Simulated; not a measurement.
# NiCu3, r2SCAN: a self-consistent calculation at fixed positions

Program: an electronic-structure code (development build), plane waves with its own PAW datasets. The cell is a known structure type with other elements put in, then strained and with its atoms displaced. It was generated, and needn't be a real material.

## Input

Lengths are in Å, energies in eV and positions fractional. Keys for the starting density, mixing and convergence are left out.

```yaml
crystal:
  lattice:
    - [3.577838, -0.010158, -0.006233]
    - [-0.010158, 3.558768, 0.021176]
    - [-0.006233, 0.021176, 3.548978]
  atoms:
    - { symbol: Ni, position: [0.030915, 0.962058, 0.972667] }
    - { symbol: Cu, position: [0.888408, 0.47458, 0.534847] }
    - { symbol: Cu, position: [0.48938, 0.943447, 0.500574] }
    - { symbol: Cu, position: [0.470748, 0.578026, 0.025979] }
kpoints:
  mp_grid: { grid: [5, 5, 5], shift: [0.5, 0.0, 0.0] }
magnetization:
  spin_polarized: false
scf:
  occupations: { method: gaussian, width: 0.2962 }
  lower_state_search: "off"
hamiltonian:
  pseudopotentials: { kind: paw }
  xc: r2scan
basis:
  ecutwfc: 500
```

## Result

- Free energy: -25737.2576 eV per cell, -6434.3144 eV per atom (its zero depends on the PAW datasets)
- Energy extrapolated to zero smearing: -25737.2148 eV per cell
- Valence electrons: 75
- k-points at the start of the run: 63
- Spin: not polarised

Electrons near each atom are the smooth valence density's integral over a sphere (radii in Å: Ni 1.38, Cu 1.40). The spheres may overlap, only waves up to 11 Å⁻¹ are summed, and the values aren't ionic charges.

| Atom | Electrons |
|---|---|
| Ni 1 | 18.02 |
| Cu 2 | 18.96 |
| Cu 3 | 19.18 |
| Cu 4 | 19.27 |

Long-wave Fourier components of the smooth valence density, as its integral over the cell times exp(-iG·r), in electrons:

| h k l | d, Å | Re | Im |
|---|---|---|---|
| 1 0 0 | 3.578 | -4.61 | 3.37 |
| 0 1 0 | 3.558 | -0.28 | 13.8 |
| 0 0 1 | 3.549 | -0.98 | 3.43 |
| 1 -1 0 | 2.530 | -2.54 | 0.03 |
| 0 1 1 | 2.528 | 1.60 | 7.70 |
| 1 0 -1 | 2.524 | 4.28 | -18.7 |
| 1 1 0 | 2.516 | 4.24 | -19.0 |
| 1 0 1 | 2.515 | 0.56 | -5.90 |
| 0 1 -1 | 2.498 | -0.33 | 5.34 |
| 1 -1 -1 | 2.071 | 36.3 | 7.29 |
| 1 1 1 | 2.058 | 40.8 | 8.73 |
| 1 -1 1 | 2.050 | 42.5 | 3.24 |
| 1 1 -1 | 2.047 | 38.0 | 12.0 |
| 2 0 0 | 1.789 | 30.4 | 11.7 |

This state isn't known to be the ground state.
